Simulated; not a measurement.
# O8Tm2B2, LDA: a self-consistent calculation at fixed positions

Program: an electronic-structure code (development build), plane waves with its own PAW datasets. The cell is a known structure type with other elements put in, at an estimated volume. It was generated, and needn't be a real material.

## Input

Lengths are in Å, energies in eV and positions fractional. Keys for the starting density, mixing and convergence are left out.

```yaml
crystal:
  lattice:
    - [-3.23393482, 3.23393482, 2.85552312]
    - [3.23393482, -3.23393482, 2.85552312]
    - [3.23393482, 3.23393482, -2.85552312]
  atoms:
    - { symbol: O, position: [0.49, 0.32, 0.17] }
    - { symbol: O, position: [0.07, 0.4, 0.33] }
    - { symbol: O, position: [0.15, 0.32, 0.83] }
    - { symbol: O, position: [0.07, 0.74, 0.67] }
    - { symbol: O, position: [0.26, 0.93, 0.33] }
    - { symbol: O, position: [0.68, 0.51, 0.83] }
    - { symbol: O, position: [0.6, 0.93, 0.67] }
    - { symbol: O, position: [0.68, 0.85, 0.17] }
    - { symbol: Tm, position: [0.0, 0.0, 0.0] }
    - { symbol: Tm, position: [0.75, 0.25, 0.5] }
    - { symbol: B, position: [0.5, 0.5, 0.0] }
    - { symbol: B, position: [0.25, 0.75, 0.5] }
kpoints:
  mp_grid: { grid: [4, 4, 4], shift: [0.5, 0.5, 0.5] }
magnetization:
  spin_polarized: false
scf:
  occupations: { method: fermi_dirac }
  lower_state_search: "off"
hamiltonian:
  pseudopotentials: { kind: paw }
  xc: lda
basis:
  ecutwfc: 420
```

## Result

- Free energy: -30110.1297 eV per cell, -2509.1775 eV per atom (its zero depends on the PAW datasets)
- Energy extrapolated to zero smearing: -30109.7303 eV per cell
- Valence electrons: 100
- k-points at the start of the run: 11
- Spin: not polarised

Electrons near each atom are the smooth valence density's integral over a sphere (radii in Å: O 0.95, Tm 1.40, B 1.15). The spheres may overlap, only waves up to 11 Å⁻¹ are summed, and the values aren't ionic charges.

| Atom | Electrons |
|---|---|
| O 1 | 5.72 |
| O 2 | 5.72 |
| O 3 | 5.72 |
| O 4 | 5.72 |
| O 5 | 5.72 |
| O 6 | 5.72 |
| O 7 | 5.72 |
| O 8 | 5.72 |
| Tm 9 | 21.52 |
| Tm 10 | 21.52 |
| B 11 | 4.63 |
| B 12 | 4.63 |

Long-wave Fourier components of the smooth valence density, as its integral over the cell times exp(-iG·r), in electrons:

| h k l | d, Å | Re | Im |
|---|---|---|---|
| 1 0 -1 | 4.281 | 15.0 | -15.0 |
| 0 1 0 | 4.281 | 15.0 | -15.0 |
| 0 1 -1 | 4.281 | 15.0 | 15.0 |
| 1 0 0 | 4.281 | 15.0 | 15.0 |
| 1 -1 -1 | 3.234 | 43.7 | 0.00 |
| 1 -1 1 | 3.234 | 43.7 | 0.00 |
| 0 1 1 | 2.580 | 6.20 | 6.20 |
| 0 1 -2 | 2.580 | 6.20 | -6.20 |
| 1 0 1 | 2.580 | 6.20 | -6.20 |
| 1 0 -2 | 2.580 | 6.20 | 6.20 |
| 1 -2 0 | 2.580 | 6.20 | -6.20 |
| 1 -2 1 | 2.580 | 6.20 | 6.20 |
| 2 -1 0 | 2.580 | 6.20 | -6.20 |
| 2 -1 -1 | 2.580 | 6.20 | 6.20 |

This state isn't known to be the ground state.
